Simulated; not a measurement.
# MoF3, PBE +U with spin-orbit coupling: a self-consistent calculation at fixed positions

Program: an electronic-structure code (development build), plane waves with its own PAW datasets. The cell is a known structure type with other elements put in, at an estimated volume. It was generated, and needn't be a real material.

## Input

Lengths are in Å, energies in eV and positions fractional. Keys for the starting density, mixing and convergence are left out.

```yaml
crystal:
  lattice:
    - [4.10464436, 0.0, 0.0]
    - [0.0, 4.10464436, 0.0]
    - [0.0, 0.0, 4.10464436]
  atoms:
    - { symbol: Mo, position: [0.0, 0.0, 0.0] }
    - { symbol: F, position: [0.5, 0.0, 0.0] }
    - { symbol: F, position: [0.0, 0.5, 0.0] }
    - { symbol: F, position: [0.0, 0.0, 0.5] }
kpoints:
  mp_grid: { grid: [5, 5, 5], shift: [0.0, 0.0, 0.0] }
magnetization:
  noncollinear: true
  spin_orbit: true
scf:
  occupations: { method: fermi_dirac, width: 0.0429 }
hamiltonian:
  pseudopotentials: { kind: paw_fr }
  xc: pbe
  hubbard:
    projectors: all-electron-ortho-atomic
    sites: [{ species: Mo, l: d, u_eff: 3.03 }]
basis:
  ecutwfc: 420
```

## Result

- Free energy: -7379.3101 eV per cell, -1844.8275 eV per atom (its zero depends on the PAW datasets)
- Energy extrapolated to zero smearing: -7379.3028 eV per cell
- Valence electrons: 35
- k-points at the start of the run: 63 (the crystal's symmetry wasn't imposed)
- Spin: spinor wavefunctions, with every site's spin moment under 0.01 μB

Electrons near each atom are the smooth valence density's integral over a sphere (radii in Å: Mo 1.40, F 0.96). The spheres may overlap, only waves up to 11 Å⁻¹ are summed, and the values aren't ionic charges.

| Atom | Electrons |
|---|---|
| Mo 1 | 12.65 |
| F 2 | 6.74 |
| F 3 | 6.75 |
| F 4 | 6.75 |

Eigenvalues of the Hubbard occupation matrices (spin and orbital together):

- Mo 1 4d: 0.13 0.13 0.20 0.20 0.20 0.20 0.64 0.64 0.94 0.94

Long-wave Fourier components of the smooth valence density, as the integral over the cell of the density times exp(-iG·r), in electrons:

| h k l | d, Å | Re | Im |
|---|---|---|---|
| 0 0 1 | 4.105 | 15.8 | 0.00 |
| 0 1 0 | 4.105 | 15.8 | 0.00 |
| 1 0 0 | 4.105 | 15.8 | 0.00 |
| 0 1 1 | 2.902 | 1.97 | 0.00 |
| 0 1 -1 | 2.902 | 1.97 | 0.00 |
| 1 0 1 | 2.902 | 1.99 | 0.00 |
| 1 0 -1 | 2.902 | 1.99 | 0.00 |
| 1 1 0 | 2.902 | 1.98 | 0.00 |
| 1 -1 0 | 2.902 | 1.98 | 0.00 |
| 1 1 1 | 2.370 | -8.18 | 0.00 |
| 1 1 -1 | 2.370 | -8.18 | 0.00 |
| 1 -1 1 | 2.370 | -8.18 | 0.00 |
| 1 -1 -1 | 2.370 | -8.18 | 0.00 |
| 0 0 2 | 2.052 | 16.9 | 0.00 |

A later search on this cell and these settings reached a state 448 meV per atom lower, so the state above isn't the ground state.
